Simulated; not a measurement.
# Cu2O5Cl2Tb3, a composed functional +U: a self-consistent calculation at fixed positions

Program: an electronic-structure code (development build), plane waves with its own PAW datasets. The cell is a known structure type with other elements put in, at an estimated volume. It was generated, and needn't be a real material.

## Input

Lengths are in Å, energies in eV and positions fractional. Keys for the starting density, mixing and convergence are left out.

```yaml
crystal:
  lattice:
    - [0.0, 3.74567119, 0.0]
    - [3.74567119, 0.0, 0.0]
    - [1.8728356, 1.8728356, -11.84872359]
  symmetry: { detect: false, time_reversal: true }
  atoms:
    - { symbol: Cu, position: [0.92295, 0.92295, 0.1541] }
    - { symbol: Cu, position: [0.07705, 0.07705, 0.8459] }
    - { symbol: O, position: [0.0, 0.0, 0.0] }
    - { symbol: O, position: [0.41182, 0.91182, 0.17636] }
    - { symbol: O, position: [0.91182, 0.41182, 0.17636] }
    - { symbol: O, position: [0.58818, 0.08818, 0.82364] }
    - { symbol: O, position: [0.08818, 0.58818, 0.82364] }
    - { symbol: Cl, position: [0.79525, 0.79525, 0.4095] }
    - { symbol: Cl, position: [0.20475, 0.20475, 0.5905] }
    - { symbol: Tb, position: [0.5, 0.5, 0.0] }
    - { symbol: Tb, position: [0.34453, 0.34453, 0.31094] }
    - { symbol: Tb, position: [0.65547, 0.65547, 0.68906] }
kpoints:
  mp_grid: { grid: [5, 5, 2], shift: [0.0, 0.0, 0.0] }
magnetization:
  spin_polarized: false
scf:
  occupations: { method: fermi_dirac, width: 0.0152 }
hamiltonian:
  pseudopotentials: { kind: paw }
  xc: { exchange: { rpw86: 0.16, b88: 0.84 }, correlation: pbe }
  hubbard:
    projectors: all-electron-ortho-atomic
    sites:
      - { species: Tb, l: f, u_eff: 2.17 }
      - { species: O, l: p, u_eff: 1.68 }
basis:
  ecutwfc: 420
```

## Result

- Free energy: -48218.0589 eV per cell, -4018.1716 eV per atom (its zero depends on the PAW datasets)
- Energy extrapolated to zero smearing: -48218.0469 eV per cell
- Valence electrons: 139
- k-points at the start of the run: 26
- Spin: not polarised

Electrons near each atom are the smooth valence density's integral over a sphere (radii in Å: Cu 1.40, O 0.95, Cl 1.28, Tb 1.40). The spheres may overlap, only waves up to 11 Å⁻¹ are summed, and the values aren't ionic charges.

| Atom | Electrons |
|---|---|
| Cu 1 | 20.06 |
| Cu 2 | 20.06 |
| O 3 | 5.78 |
| O 4 | 5.73 |
| O 5 | 5.73 |
| O 6 | 5.73 |
| O 7 | 5.73 |
| Cl 8 | 6.30 |
| Cl 9 | 6.30 |
| Tb 10 | 16.64 |
| Tb 11 | 16.84 |
| Tb 12 | 16.84 |

Eigenvalues of the Hubbard occupation matrices (for one spin):

- O 3 2p: 0.83 0.85 0.86
- O 4 2p: 0.79 0.85 0.87
- O 5 2p: 0.78 0.85 0.87
- O 6 2p: 0.79 0.85 0.87
- O 7 2p: 0.78 0.85 0.87
- Tb 10 4f: 0.02 0.02 0.21 1.00 1.00 1.00 1.00
- Tb 11 4f: 0.03 0.08 0.18 1.00 1.00 1.00 1.00
- Tb 12 4f: 0.03 0.08 0.18 1.00 1.00 1.00 1.00

Long-wave Fourier components of the smooth valence density, as its integral over the cell times exp(-iG·r), in electrons:

| h k l | d, Å | Re | Im |
|---|---|---|---|
| 0 0 1 | 11.849 | 30.9 | 0.00 |
| 0 0 2 | 5.924 | -22.8 | 0.00 |
| 0 0 3 | 3.950 | -6.00 | 0.00 |
| 0 1 1 | 3.700 | 7.08 | -0.01 |
| 1 0 1 | 3.700 | 7.10 | 0.00 |
| 0 1 0 | 3.700 | 7.08 | -0.01 |
| 1 0 0 | 3.700 | 7.08 | 0.00 |
| 0 1 2 | 3.384 | 14.4 | 0.02 |
| 1 0 2 | 3.384 | 14.4 | 0.00 |
| 0 1 -1 | 3.384 | 14.4 | 0.02 |
| 1 0 -1 | 3.384 | 14.4 | 0.00 |
| 0 0 4 | 2.962 | -13.8 | 0.00 |
| 0 1 3 | 2.939 | -25.6 | 0.00 |
| 1 0 3 | 2.939 | -25.6 | 0.00 |

This state isn't known to be the ground state.
